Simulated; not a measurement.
# CdBi2Se4, LDA with spin-orbit coupling: a self-consistent calculation at fixed positions

Program: an electronic-structure code (development build), plane waves with its own PAW datasets. The cell is a known structure type with other elements put in, at an estimated volume. It was generated, and needn't be a real material.

## Input

Lengths are in Å, energies in eV and positions fractional. Keys for the starting density, mixing and convergence are left out.

```yaml
crystal:
  lattice:
    - [0.0, 6.110438, 0.0]
    - [6.110438, 0.0, 0.0]
    - [3.055219, 3.055219, -6.106006]
  atoms:
    - { symbol: Cd, position: [0.0, 0.0, 0.0] }
    - { symbol: Bi, position: [0.5, 0.5, 0.0] }
    - { symbol: Bi, position: [0.75, 0.25, 0.5] }
    - { symbol: Se, position: [0.37, 0.39, 0.74] }
    - { symbol: Se, position: [0.61, 0.11, 0.26] }
    - { symbol: Se, position: [0.89, 0.87, 0.74] }
    - { symbol: Se, position: [0.13, 0.63, 0.26] }
kpoints:
  mp_grid: { grid: [4, 4, 3], shift: [0.0, 0.0, 0.0] }
magnetization:
  noncollinear: true
  spin_orbit: true
scf:
  occupations: { method: fermi_dirac }
hamiltonian:
  pseudopotentials: { kind: paw_fr }
  xc: lda
basis:
  ecutwfc: 420
```

## Result

- Free energy: -53905.9003 eV per cell, -7700.8429 eV per atom (its zero depends on the PAW datasets)
- Energy extrapolated to zero smearing: -53905.8938 eV per cell
- Valence electrons: 114
- k-points at the start of the run: 26
- Spin: spinor wavefunctions, with every site's spin moment under 0.01 μB

Electrons near each atom are the smooth valence density's integral over a sphere (radii in Å: Cd 1.40, Bi 1.40, Se 1.40). The spheres may overlap, only waves up to 11 Å⁻¹ are summed, and the values aren't ionic charges.

| Atom | Electrons |
|---|---|
| Cd 1 | 18.73 |
| Bi 2 | 12.91 |
| Bi 3 | 12.91 |
| Se 4 | 14.98 |
| Se 5 | 14.98 |
| Se 6 | 14.98 |
| Se 7 | 14.98 |

Long-wave Fourier components of the smooth valence density, as its integral over the cell times exp(-iG·r), in electrons:

| h k l | d, Å | Re | Im |
|---|---|---|---|
| 0 0 1 | 6.106 | 14.2 | 0.00 |
| 0 1 0 | 5.465 | 5.49 | -9.27 |
| 0 1 1 | 5.465 | 5.49 | 9.27 |
| 1 0 0 | 5.465 | 5.49 | 9.27 |
| 1 0 1 | 5.465 | 5.49 | -9.27 |
| 1 1 1 | 4.321 | 15.8 | 0.00 |
| 1 -1 0 | 4.321 | 15.8 | 0.00 |
| 1 1 0 | 3.527 | 33.1 | 47.7 |
| 1 1 2 | 3.527 | 33.1 | -47.7 |
| 1 -1 1 | 3.527 | 33.1 | 47.7 |
| 1 -1 -1 | 3.527 | 33.1 | -47.7 |
| 0 1 2 | 3.388 | 5.60 | -10.6 |
| 0 1 -1 | 3.388 | 5.60 | 10.6 |
| 1 0 2 | 3.388 | 5.60 | 10.6 |

This state isn't known to be the ground state.
